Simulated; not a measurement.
# Se4SnCdCu2, PBE: a self-consistent calculation at fixed positions

Program: an electronic-structure code (development build), plane waves with its own PAW datasets. The cell is strained, with displaced atoms. It was generated, and needn't be a real material.

## Input

Lengths are in Å, energies in eV and positions fractional. Keys for the starting density, mixing and convergence are left out.

```yaml
crystal:
  lattice:
    - [-0.015382, 5.91526, 0.007144]
    - [5.953152, -0.015382, -0.000749]
    - [2.969618, 2.942957, -5.783375]
  atoms:
    - { symbol: Se, position: [0.426541, 0.391432, 0.690423] }
    - { symbol: Se, position: [0.612437, 0.155376, 0.249118] }
    - { symbol: Se, position: [0.873465, 0.876055, 0.71683] }
    - { symbol: Se, position: [0.099221, 0.644969, 0.197909] }
    - { symbol: Sn, position: [0.516385, 0.498106, 0.989329] }
    - { symbol: Cd, position: [0.999345, 0.005802, 0.989662] }
    - { symbol: Cu, position: [0.792699, 0.286737, 0.488408] }
    - { symbol: Cu, position: [0.296645, 0.751158, 0.495046] }
kpoints:
  mp_grid: { grid: [4, 4, 3], shift: [0.5, 0.5, 0.5] }
magnetization:
  spin_polarized: false
scf:
  occupations: { method: fermi_dirac }
  lower_state_search: "off"
hamiltonian:
  pseudopotentials: { kind: paw }
  xc: pbe
basis:
  ecutwfc: 420
```

## Result

- Free energy: -49406.8059 eV per cell, -6175.8507 eV per atom (its zero depends on the PAW datasets)
- Energy extrapolated to zero smearing: -49406.8003 eV per cell
- Valence electrons: 136
- k-points at the start of the run: 24
- Spin: not polarised

Electrons near each atom are the smooth valence density's integral over a sphere (radii in Å: Se 1.40, Sn 1.40, Cd 1.40, Cu 1.40). The spheres may overlap, only waves up to 11 Å⁻¹ are summed, and the values aren't ionic charges.

| Atom | Electrons |
|---|---|
| Se 1 | 15.11 |
| Se 2 | 15.13 |
| Se 3 | 15.08 |
| Se 4 | 15.25 |
| Sn 5 | 12.32 |
| Cd 6 | 18.85 |
| Cu 7 | 18.62 |
| Cu 8 | 18.36 |

Long-wave Fourier components of the smooth valence density, as its integral over the cell times exp(-iG·r), in electrons:

| h k l | d, Å | Re | Im |
|---|---|---|---|
| 0 0 1 | 5.787 | -9.23 | -0.41 |
| 0 1 1 | 5.294 | 5.81 | 3.99 |
| 0 1 0 | 5.293 | 0.47 | 0.23 |
| 1 0 0 | 5.272 | 3.63 | 5.97 |
| 1 0 1 | 5.262 | 10.5 | -3.23 |
| 1 -1 0 | 4.207 | -5.48 | -5.04 |
| 1 1 1 | 4.185 | -5.31 | 12.6 |
| 1 -1 -1 | 3.406 | 46.9 | -52.8 |
| 1 -1 1 | 3.400 | 39.0 | 41.7 |
| 1 1 0 | 3.394 | 57.1 | 32.6 |
| 1 1 2 | 3.389 | 67.2 | -49.6 |
| 0 1 2 | 3.238 | 5.36 | 7.28 |
| 0 1 -1 | 3.237 | 10.9 | 2.21 |
| 1 0 -1 | 3.235 | 12.5 | 0.55 |

This state isn't known to be the ground state.
